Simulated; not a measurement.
# Be4Au8, a composed functional: a self-consistent calculation at fixed positions

Program: an electronic-structure code (development build), plane waves with its own PAW datasets. The cell is a slab in vacuum. It was generated, and needn't be a real material.

## Input

Lengths are in Å, energies in eV and positions fractional. Keys for the starting density, mixing and convergence are left out.

```yaml
crystal:
  lattice:
    - [10.142788, 0.0, 0.0]
    - [-1.449373, -5.180675, 0.0]
    - [0.0, 0.0, 15.209808]
  atoms:
    - { symbol: Be, position: [0.058645, 0.136892, 0.135614] }
    - { symbol: Be, position: [0.592953, 0.409652, 0.175268] }
    - { symbol: Be, position: [0.757034, 0.003969, 0.231336] }
    - { symbol: Be, position: [0.078661, 0.612969, 0.024807] }
    - { symbol: Au, position: [0.920947, 0.55838, 0.187732] }
    - { symbol: Au, position: [0.332168, 0.02386, 0.099418] }
    - { symbol: Au, position: [0.80074, 0.268498, 0.064499] }
    - { symbol: Au, position: [0.450122, 0.834351, 0.232231] }
    - { symbol: Au, position: [0.805687, 0.761783, 0.05722] }
    - { symbol: Au, position: [0.342964, 0.519937, 0.103562] }
    - { symbol: Au, position: [0.180253, 0.686254, 0.211682] }
    - { symbol: Au, position: [0.558293, 0.871249, 0.08303] }
kpoints:
  mp_grid: { grid: [2, 4, 1], shift: [0.5, 0.0, 0.0] }
magnetization:
  spin_polarized: false
scf:
  occupations: { method: fermi_dirac }
  lower_state_search: "off"
hamiltonian:
  pseudopotentials: { kind: paw }
  xc: { exchange: slater, correlation: pbe }
basis:
  ecutwfc: 420
```

## Result

- Free energy: -102498.7044 eV per cell, -8541.5587 eV per atom (its zero depends on the PAW datasets)
- Energy extrapolated to zero smearing: -102498.6082 eV per cell
- Valence electrons: 160
- k-points at the start of the run: 4
- Spin: not polarised

Electrons near each atom are the smooth valence density's integral over a sphere (radii in Å: Be 1.31, Au 1.40). The spheres may overlap, only waves up to 11 Å⁻¹ are summed, and the values aren't ionic charges.

| Atom | Electrons |
|---|---|
| Be 1 | 0.99 |
| Be 2 | 1.00 |
| Be 3 | 1.00 |
| Be 4 | 0.99 |
| Au 5 | 17.85 |
| Au 6 | 17.87 |
| Au 7 | 17.84 |
| Au 8 | 17.90 |
| Au 9 | 17.79 |
| Au 10 | 17.96 |
| Au 11 | 17.88 |
| Au 12 | 17.99 |

Long-wave Fourier components of the smooth valence density, as its integral over the cell times exp(-iG·r), in electrons:

| h k l | d, Å | Re | Im |
|---|---|---|---|
| 0 0 1 | 15.210 | 98.3 | -104 |
| 1 0 0 | 9.768 | -15.8 | -2.31 |
| 1 0 1 | 8.219 | -24.6 | 20.3 |
| 1 0 -1 | 8.219 | 2.90 | 0.89 |
| 0 0 2 | 7.605 | -1.89 | -101 |
| 1 0 2 | 6.001 | -7.21 | 39.7 |
| 1 0 -2 | 6.001 | -2.23 | 16.3 |
| 1 -1 0 | 5.192 | -42.9 | 11.2 |
| 0 1 0 | 5.181 | -2.71 | 44.6 |
| 0 0 3 | 5.070 | -29.4 | -41.5 |
| 1 -1 1 | 4.914 | -7.15 | 45.2 |
| 1 -1 -1 | 4.914 | -19.4 | -31.1 |
| 0 1 1 | 4.904 | 38.7 | 23.0 |
| 0 1 -1 | 4.904 | -34.1 | 10.4 |

This state isn't known to be the ground state.
